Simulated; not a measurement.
# F6FeSn, r2SCAN +U: a self-consistent calculation at fixed positions

Program: an electronic-structure code (development build), plane waves with its own PAW datasets. The cell matches entry 1537432 of the Crystallography Open Database, at 0.992 times its volume per atom.

## Input

Lengths are in Å, energies in eV and positions fractional. Keys for the starting density, mixing and convergence are left out.

```yaml
crystal:
  lattice:
    - [2.62752495, 1.51700427, 4.67437187]
    - [-2.62752495, 1.51700427, 4.67437187]
    - [0.0, -3.03400854, 4.67437187]
  atoms:
    - { symbol: F, position: [0.421, 0.809, 0.019] }
    - { symbol: F, position: [0.019, 0.421, 0.809] }
    - { symbol: F, position: [0.809, 0.019, 0.421] }
    - { symbol: F, position: [0.579, 0.191, 0.981] }
    - { symbol: F, position: [0.981, 0.579, 0.191] }
    - { symbol: F, position: [0.191, 0.981, 0.579] }
    - { symbol: Fe, position: [0.5, 0.5, 0.5] }
    - { symbol: Sn, position: [0.0, 0.0, 0.0] }
kpoints:
  mp_grid: { grid: [4, 4, 4], shift: [0.0, 0.0, 0.0] }
magnetization:
  spin_polarized: true
scf:
  occupations: { method: fermi_dirac }
hamiltonian:
  pseudopotentials: { kind: paw }
  xc: r2scan
  hubbard:
    projectors: all-electron-ortho-atomic
    sites: [{ species: Fe, l: d, u_eff: 2.05 }]
basis:
  ecutwfc: 500
```

## Result

- Free energy: -15384.2666 eV per cell, -1923.0333 eV per atom (its zero depends on the PAW datasets)
- Energy extrapolated to zero smearing: -15384.2666 eV per cell
- Valence electrons: 72
- k-points at the start of the run: 36 (the crystal's symmetry wasn't imposed)
- Spin: collinear
- Total spin moment of the cell: about 4.0 μB

Electrons near each atom are the smooth valence density's integral over a sphere (radii in Å: F 0.96, Fe 1.40, Sn 1.40). The spheres may overlap, only waves up to 11 Å⁻¹ are summed, and the values aren't ionic charges. The spin moments are the program's own, from other spheres that don't overlap.

| Atom | Electrons | Spin moment, μB |
|---|---|---|
| F 1 | 6.72 | 0.01 |
| F 2 | 6.72 | 0.01 |
| F 3 | 6.72 | 0.01 |
| F 4 | 6.72 | 0.01 |
| F 5 | 6.72 | 0.01 |
| F 6 | 6.72 | 0.01 |
| Fe 7 | 14.37 | 3.71 |
| Sn 8 | 12.66 | 0.00 |

Eigenvalues of the Hubbard occupation matrices (spin up; spin down):

- Fe 7 3d: 1.00 1.00 1.00 1.00 1.00; 0.01 0.01 0.04 0.05 1.00

Long-wave Fourier components of the smooth valence density, as its integral over the cell times exp(-iG·r), in electrons:

| h k l | d, Å | Re | Im |
|---|---|---|---|
| 1 1 1 | 4.674 | -2.54 | 0.00 |
| 0 0 1 | 4.329 | 3.09 | 0.00 |
| 0 1 0 | 4.329 | 3.14 | 0.00 |
| 1 0 0 | 4.329 | 3.13 | 0.00 |
| 1 1 0 | 3.817 | 17.7 | 0.00 |
| 0 1 1 | 3.817 | 17.6 | 0.00 |
| 1 0 1 | 3.817 | 17.7 | 0.00 |
| 1 1 2 | 2.777 | 21.8 | 0.00 |
| 1 2 1 | 2.777 | 21.8 | 0.00 |
| 2 1 1 | 2.777 | 21.8 | 0.00 |
| 0 1 -1 | 2.627 | 4.19 | 0.00 |
| 1 0 -1 | 2.627 | 4.19 | 0.00 |
| 1 -1 0 | 2.627 | 4.09 | 0.00 |
| 2 2 1 | 2.388 | -7.82 | 0.00 |

This state isn't known to be the ground state.
